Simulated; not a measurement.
# Se6Te2O2K2, a composed functional: a self-consistent calculation at fixed positions

Program: an electronic-structure code (development build), plane waves with its own PAW datasets. The cell is a known structure type with other elements put in, then strained and with its atoms displaced. It was generated, and needn't be a real material.

## Input

Lengths are in Å, energies in eV and positions fractional. Keys for the starting density, mixing and convergence are left out.

```yaml
crystal:
  lattice:
    - [5.737347, 0.090523, -0.009287]
    - [0.123693, 7.557949, -0.109765]
    - [-2.520682, -0.160905, 8.390383]
  atoms:
    - { symbol: Se, position: [0.42386, 0.052415, 0.386696] }
    - { symbol: Se, position: [0.561793, 0.504627, 0.61932] }
    - { symbol: Te, position: [0.061133, 0.100836, 0.188702] }
    - { symbol: Te, position: [0.95332, 0.634234, 0.82384] }
    - { symbol: Se, position: [0.072522, 0.815707, 0.206743] }
    - { symbol: Se, position: [0.917185, 0.313464, 0.793346] }
    - { symbol: O, position: [0.937818, 0.15953, 0.384846] }
    - { symbol: O, position: [0.046172, 0.633689, 0.600266] }
    - { symbol: K, position: [0.63056, 0.578034, 0.286255] }
    - { symbol: K, position: [0.35364, 0.080451, 0.701109] }
    - { symbol: Se, position: [0.66094, 0.179991, 0.050503] }
    - { symbol: Se, position: [0.321799, 0.706922, 0.931521] }
kpoints:
  mp_grid: { grid: [4, 3, 2], shift: [0.0, 0.5, 0.5] }
magnetization:
  spin_polarized: false
scf:
  occupations: { method: fermi_dirac, width: 0.0427 }
  lower_state_search: "off"
hamiltonian:
  pseudopotentials: { kind: paw }
  xc:
    exchange: { pbe: { weight: 1.0, kappa: 0.934, mu: 0.2228 } }
    correlation: lyp
basis:
  ecutwfc: 420
```

## Result

- Free energy: -51007.5325 eV per cell, -4250.6277 eV per atom (its zero depends on the PAW datasets)
- Energy extrapolated to zero smearing: -51007.4862 eV per cell
- Valence electrons: 158
- k-points at the start of the run: 12
- Spin: not polarised

Electrons near each atom are the smooth valence density's integral over a sphere (radii in Å: Se 1.40, Te 1.40, O 0.95, K 1.40). The spheres may overlap, only waves up to 11 Å⁻¹ are summed, and the values aren't ionic charges.

| Atom | Electrons |
|---|---|
| Se 1 | 15.02 |
| Se 2 | 14.82 |
| Te 3 | 14.69 |
| Te 4 | 14.45 |
| Se 5 | 15.27 |
| Se 6 | 14.96 |
| O 7 | 5.46 |
| O 8 | 5.41 |
| K 9 | 7.82 |
| K 10 | 7.85 |
| Se 11 | 15.07 |
| Se 12 | 15.34 |

Long-wave Fourier components of the smooth valence density, as its integral over the cell times exp(-iG·r), in electrons:

| h k l | d, Å | Re | Im |
|---|---|---|---|
| 0 0 1 | 8.384 | 12.2 | 0.90 |
| 0 1 0 | 7.553 | 3.00 | -2.06 |
| 0 1 -1 | 5.694 | 5.97 | 47.8 |
| 0 1 1 | 5.532 | -0.08 | -36.9 |
| 1 0 0 | 5.491 | 11.6 | -2.13 |
| 1 0 -1 | 5.356 | 23.2 | 2.21 |
| 1 1 0 | 4.489 | 24.8 | -14.3 |
| 1 1 -1 | 4.455 | 16.8 | 27.1 |
| 1 -1 0 | 4.395 | -22.6 | -26.3 |
| 1 -1 -1 | 4.288 | -16.6 | 32.9 |
| 0 0 2 | 4.192 | -24.0 | 2.63 |
| 1 0 1 | 4.085 | 9.08 | 0.00 |
| 1 0 -2 | 3.922 | -40.6 | -0.80 |
| 0 2 0 | 3.776 | -7.67 | -47.2 |

This state isn't known to be the ground state.
